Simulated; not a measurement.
# Fe2N4C2, r2SCAN with spin-orbit coupling: a self-consistent calculation at fixed positions

Program: an electronic-structure code (development build), plane waves with its own PAW datasets. The cell is strained, with displaced atoms. It was generated, and needn't be a real material.

## Input

Lengths are in Å, energies in eV and positions fractional. Keys for the starting density, mixing and convergence are left out.

```yaml
crystal:
  lattice:
    - [1.609328, 2.83234, 0.006341]
    - [-1.604404, 2.829497, 0.015727]
    - [-0.026993, 0.036642, 9.886092]
  atoms:
    - { symbol: Fe, position: [0.980643, 0.021372, 0.508983], spin: 4, spin_axis: [-0.00273, 0.00371, 0.99999] }
    - { symbol: Fe, position: [0.993226, 0.984989, 0.996072], spin: -4, spin_axis: [-0.00273, 0.00371, 0.99999] }
    - { symbol: "N", position: [0.644521, 0.68508, 0.378785] }
    - { symbol: "N", position: [0.331082, 0.302109, 0.886051] }
    - { symbol: "N", position: [0.687255, 0.679616, 0.122263] }
    - { symbol: "N", position: [0.356725, 0.308728, 0.622965] }
    - { symbol: C, position: [0.687867, 0.667775, 0.243133] }
    - { symbol: C, position: [0.369603, 0.320613, 0.749343] }
kpoints:
  mp_grid: { grid: [6, 6, 2], shift: [0.5, 0.5, 0.0] }
magnetization:
  noncollinear: true
  spin_orbit: true
scf:
  occupations: { method: fermi_dirac, width: 0.0762 }
hamiltonian:
  pseudopotentials: { kind: paw_fr }
  xc: r2scan
basis:
  ecutwfc: 500
```

## Result

- Free energy: -11010.2297 eV per cell, -1376.2787 eV per atom (its zero depends on the PAW datasets)
- Energy extrapolated to zero smearing: -11010.2242 eV per cell
- Valence electrons: 60
- k-points at the start of the run: 72
- Spin: spinor wavefunctions
- Total spin moment of the cell: about (0.0, 0.0, 0.0) μB

Electrons near each atom are the smooth valence density's integral over a sphere (radii in Å: Fe 1.40, N 1.02, C 1.06). The spheres may overlap, only waves up to 11 Å⁻¹ are summed, and the values aren't ionic charges. The spin moments are the program's own, under a smooth weight round each atom that overlaps its neighbours', so an atom can show some of a neighbour's spin and they needn't add up to the total.

| Atom | Electrons | Spin moment (x, y, z), μB |
|---|---|---|
| Fe 1 | 15.21 | -0.01, 0.01, 3.36 |
| Fe 2 | 15.29 | 0.01, -0.01, -3.36 |
| N 3 | 5.12 | 0.00, 0.00, 0.17 |
| N 4 | 5.14 | 0.00, 0.00, -0.23 |
| N 5 | 5.44 | 0.00, 0.00, -0.16 |
| N 6 | 5.33 | 0.00, 0.00, 0.19 |
| C 7 | 4.95 | 0.00, 0.00, 0.01 |
| C 8 | 4.72 | 0.00, 0.00, -0.01 |

Long-wave Fourier components of the smooth valence density, as the integral over the cell of the density times exp(-iG·r), in electrons:

| h k l | d, Å | Re | Im |
|---|---|---|---|
| 0 0 1 | 9.886 | 0.32 | 1.07 |
| 0 0 2 | 4.943 | 22.3 | -1.10 |
| 0 0 3 | 3.295 | 0.31 | 3.11 |
| 1 1 0 | 2.831 | 12.3 | 1.58 |
| 1 0 0 | 2.797 | 12.8 | 2.38 |
| 0 1 0 | 2.793 | 14.8 | -0.66 |
| 1 1 1 | 2.727 | -11.2 | 3.01 |
| 1 1 -1 | 2.716 | 9.14 | 0.29 |
| 0 1 1 | 2.694 | 11.2 | 3.67 |
| 1 0 -1 | 2.692 | -9.29 | -0.85 |
| 1 0 1 | 2.691 | 10.9 | -0.62 |
| 0 1 -1 | 2.681 | -11.2 | 1.03 |
| 0 0 4 | 2.471 | 11.6 | -0.16 |
| 1 1 2 | 2.465 | 21.6 | 0.79 |

This state isn't known to be the ground state.
